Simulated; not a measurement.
# Hg2Cl7PdRb2, a composed functional: a self-consistent calculation at fixed positions

Program: an electronic-structure code (development build), plane waves with its own PAW datasets. The cell is a crystal's, with a point defect. It was generated, and needn't be a real material.

## Input

Lengths are in Å, energies in eV and positions fractional. Keys for the starting density, mixing and convergence are left out.

```yaml
crystal:
  lattice:
    - [5.82844, 3.433795, 0.014076]
    - [5.85362, -3.476071, 0.110407]
    - [3.325091, 0.118188, -9.21885]
  atoms:
    - { symbol: Hg, position: [0.138623, 0.138011, 0.601396] }
    - { symbol: Hg, position: [0.883013, 0.858274, 0.408447] }
    - { symbol: Cl, position: [0.926552, 0.921318, 0.695331] }
    - { symbol: Cl, position: [0.099703, 0.075494, 0.304332] }
    - { symbol: Cl, position: [0.891153, 0.373098, 0.872439] }
    - { symbol: Cl, position: [0.627121, 0.0799, 0.140077] }
    - { symbol: Cl, position: [0.100805, 0.634997, 0.130201] }
    - { symbol: Pd, position: [0.986573, 0.002043, 0.999184] }
    - { symbol: Rb, position: [0.368535, 0.363814, 0.838917] }
    - { symbol: Rb, position: [0.619303, 0.642456, 0.161447] }
    - { symbol: Cl, position: [0.344936, 0.349418, 0.496145] }
    - { symbol: Cl, position: [0.655808, 0.657557, 0.498708] }
kpoints:
  mp_grid: { grid: [3, 3, 2], shift: [0.5, 0.0, 0.5] }
magnetization:
  spin_polarized: false
scf:
  occupations: { method: cold, width: 0.0449 }
  lower_state_search: "off"
hamiltonian:
  pseudopotentials: { kind: paw }
  xc: { exchange: r2scan, correlation: pbe }
basis:
  ecutwfc: 500
```

## Result

- Free energy: -48791.2495 eV per cell, -4065.9375 eV per atom (its zero depends on the PAW datasets)
- Energy extrapolated to zero smearing: -48791.2483 eV per cell
- Valence electrons: 125
- k-points at the start of the run: 9
- Spin: not polarised

Electrons near each atom are the smooth valence density's integral over a sphere (radii in Å: Hg 1.40, Cl 1.28, Pd 1.40, Rb 1.40). The spheres may overlap, only waves up to 11 Å⁻¹ are summed, and the values aren't ionic charges.

| Atom | Electrons |
|---|---|
| Hg 1 | 18.50 |
| Hg 2 | 18.46 |
| Cl 3 | 6.23 |
| Cl 4 | 6.21 |
| Cl 5 | 6.28 |
| Cl 6 | 6.31 |
| Cl 7 | 6.28 |
| Pd 8 | 17.30 |
| Rb 9 | 7.46 |
| Rb 10 | 7.48 |
| Cl 11 | 6.25 |
| Cl 12 | 6.23 |

Long-wave Fourier components of the smooth valence density, as its integral over the cell times exp(-iG·r), in electrons:

| h k l | d, Å | Re | Im |
|---|---|---|---|
| 0 0 1 | 9.251 | -9.44 | -4.46 |
| 0 1 0 | 5.897 | 29.8 | -2.21 |
| 1 0 0 | 5.812 | 38.7 | 3.08 |
| 1 1 1 | 5.621 | 29.9 | 4.63 |
| 1 1 0 | 5.515 | 9.70 | 6.62 |
| 1 0 1 | 5.427 | 12.5 | 8.72 |
| 0 1 1 | 5.356 | 16.6 | -6.06 |
| 0 1 -1 | 4.662 | -26.6 | 0.61 |
| 0 0 2 | 4.625 | 21.4 | -5.54 |
| 1 0 -1 | 4.535 | -15.1 | 1.40 |
| 1 1 2 | 4.312 | -12.7 | 4.72 |
| 1 1 -1 | 4.171 | 6.31 | 2.90 |
| 1 0 2 | 4.027 | 0.93 | 6.19 |
| 0 1 2 | 3.943 | 5.14 | -3.56 |

This state isn't known to be the ground state.
